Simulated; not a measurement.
# Cl4K2Pd, r2SCAN: a self-consistent calculation at fixed positions

Program: an electronic-structure code (development build), plane waves with its own PAW datasets. The cell matches entry 2107184 of the Crystallography Open Database, at 1.038 times its volume per atom.

## Input

Lengths are in Å, energies in eV and positions fractional. Keys for the starting density, mixing and convergence are left out.

```yaml
crystal:
  lattice:
    - [7.11293405, 0.0, 0.0]
    - [0.0, 7.11293405, 0.0]
    - [0.0, 0.0, 4.1302377]
  atoms:
    - { symbol: Cl, position: [0.23214, 0.23214, 0.0] }
    - { symbol: Cl, position: [0.76786, 0.23214, 0.0] }
    - { symbol: Cl, position: [0.76786, 0.76786, 0.0] }
    - { symbol: Cl, position: [0.23214, 0.76786, 0.0] }
    - { symbol: K, position: [0.0, 0.5, 0.5] }
    - { symbol: K, position: [0.5, 0.0, 0.5] }
    - { symbol: Pd, position: [0.0, 0.0, 0.0] }
kpoints:
  mp_grid: { grid: [3, 3, 4], shift: [0.0, 0.0, 0.0] }
magnetization:
  spin_polarized: false
scf:
  occupations: { method: gaussian, width: 0.1644 }
  lower_state_search: "off"
hamiltonian:
  pseudopotentials: { kind: paw }
  xc: r2scan
basis:
  ecutwfc: 500
```

## Result

- Free energy: -14416.1258 eV per cell, -2059.4465 eV per atom (its zero depends on the PAW datasets)
- Energy extrapolated to zero smearing: -14416.1258 eV per cell
- Valence electrons: 64
- k-points at the start of the run: 9
- Spin: not polarised

Electrons near each atom are the smooth valence density's integral over a sphere (radii in Å: Cl 1.28, K 1.40, Pd 1.40). The spheres may overlap, only waves up to 11 Å⁻¹ are summed, and the values aren't ionic charges.

| Atom | Electrons |
|---|---|
| Cl 1 | 6.25 |
| Cl 2 | 6.25 |
| Cl 3 | 6.25 |
| Cl 4 | 6.25 |
| K 5 | 7.81 |
| K 6 | 7.81 |
| Pd 7 | 17.32 |

Long-wave Fourier components of the smooth valence density, as its integral over the cell times exp(-iG·r), in electrons:

| h k l | d, Å | Re | Im |
|---|---|---|---|
| 0 1 0 | 7.113 | 19.3 | 0.00 |
| 1 0 0 | 7.113 | 19.3 | 0.00 |
| 1 1 0 | 5.030 | 1.45 | 0.00 |
| 1 -1 0 | 5.030 | 1.45 | 0.00 |
| 0 0 1 | 4.130 | 21.0 | 0.00 |
| 0 1 1 | 3.572 | 14.9 | 0.00 |
| 0 1 -1 | 3.572 | 14.9 | 0.00 |
| 1 0 1 | 3.572 | 14.9 | 0.00 |
| 1 0 -1 | 3.572 | 14.9 | 0.00 |
| 0 2 0 | 3.557 | 7.64 | 0.00 |
| 2 0 0 | 3.557 | 7.64 | 0.00 |
| 1 1 1 | 3.192 | 22.8 | 0.00 |
| 1 1 -1 | 3.192 | 22.8 | 0.00 |
| 1 -1 1 | 3.192 | 22.8 | 0.00 |

This state isn't known to be the ground state.
